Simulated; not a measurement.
# Sm2Pd6, PBE +U: a self-consistent calculation at fixed positions

Program: an electronic-structure code (development build), plane waves with its own PAW datasets. The cell matches entry 1537927 of the Crystallography Open Database, at 1.020 times its volume per atom.

## Input

Lengths are in Å, energies in eV and positions fractional. Keys for the starting density, mixing and convergence are left out.

```yaml
crystal:
  lattice:
    - [4.12846625, 0.0, 0.0]
    - [0.0, 4.12846625, 0.0]
    - [0.0, 0.0, 8.2569325]
  atoms:
    - { symbol: Sm, position: [0.0, 0.0, 0.0], spin: 5.0 }
    - { symbol: Sm, position: [0.0, 0.0, 0.5], spin: 5.0 }
    - { symbol: Pd, position: [0.0, 0.5, 0.25], spin: 1.0 }
    - { symbol: Pd, position: [0.0, 0.5, 0.75], spin: 1.0 }
    - { symbol: Pd, position: [0.5, 0.0, 0.25], spin: 1.0 }
    - { symbol: Pd, position: [0.5, 0.0, 0.75], spin: 1.0 }
    - { symbol: Pd, position: [0.5, 0.5, 0.0], spin: 1.0 }
    - { symbol: Pd, position: [0.5, 0.5, 0.5], spin: 1.0 }
kpoints:
  mp_grid: { grid: [4, 4, 2], shift: [0.5, 0.5, 0.0] }
magnetization:
  spin_polarized: true
scf:
  occupations: { method: gaussian, width: 0.0141 }
hamiltonian:
  pseudopotentials: { kind: paw }
  xc: pbe
  hubbard:
    projectors: all-electron-ortho-atomic
    sites: [{ species: Sm, l: f, u_eff: 4.15 }]
basis:
  ecutwfc: 420
```

## Result

- Free energy: -58329.6441 eV per cell, -7291.2055 eV per atom (its zero depends on the PAW datasets)
- Energy extrapolated to zero smearing: -58329.6441 eV per cell
- Valence electrons: 140
- k-points at the start of the run: 16 (the crystal's symmetry wasn't imposed)
- Spin: collinear
- Total spin moment of the cell: about 10.5 μB

Electrons near each atom are the smooth valence density's integral over a sphere (radii in Å: Sm 1.40, Pd 1.40). The spheres may overlap, only waves up to 11 Å⁻¹ are summed, and the values aren't ionic charges. The spin moments are the program's own, from other spheres that don't overlap.

| Atom | Electrons | Spin moment, μB |
|---|---|---|
| Sm 1 | 13.80 | 5.10 |
| Sm 2 | 13.80 | 5.10 |
| Pd 3 | 17.32 | -0.02 |
| Pd 4 | 17.32 | -0.02 |
| Pd 5 | 17.32 | -0.02 |
| Pd 6 | 17.32 | -0.02 |
| Pd 7 | 17.32 | -0.01 |
| Pd 8 | 17.32 | -0.01 |

Long-wave Fourier components of the smooth valence density, as its integral over the cell times exp(-iG·r), in electrons:

| h k l | d, Å | Re | Im |
|---|---|---|---|
| 0 0 2 | 4.128 | -6.18 | 0.00 |
| 0 1 0 | 4.128 | -6.21 | 0.00 |
| 1 0 0 | 4.128 | -6.21 | 0.00 |
| 0 1 2 | 2.919 | -6.06 | 0.00 |
| 0 1 -2 | 2.919 | -6.06 | 0.00 |
| 1 0 2 | 2.919 | -6.06 | 0.00 |
| 1 0 -2 | 2.919 | -6.06 | 0.00 |
| 1 1 0 | 2.919 | -6.07 | 0.00 |
| 1 -1 0 | 2.919 | -6.07 | 0.00 |
| 1 1 2 | 2.384 | 69.1 | 0.00 |
| 1 1 -2 | 2.384 | 69.1 | 0.00 |
| 1 -1 2 | 2.384 | 69.1 | 0.00 |
| 1 -1 -2 | 2.384 | 69.1 | 0.00 |
| 0 0 4 | 2.064 | 57.2 | 0.00 |

This state isn't known to be the ground state. An open f shell has many self-consistent states, and a run often ends in a higher one.
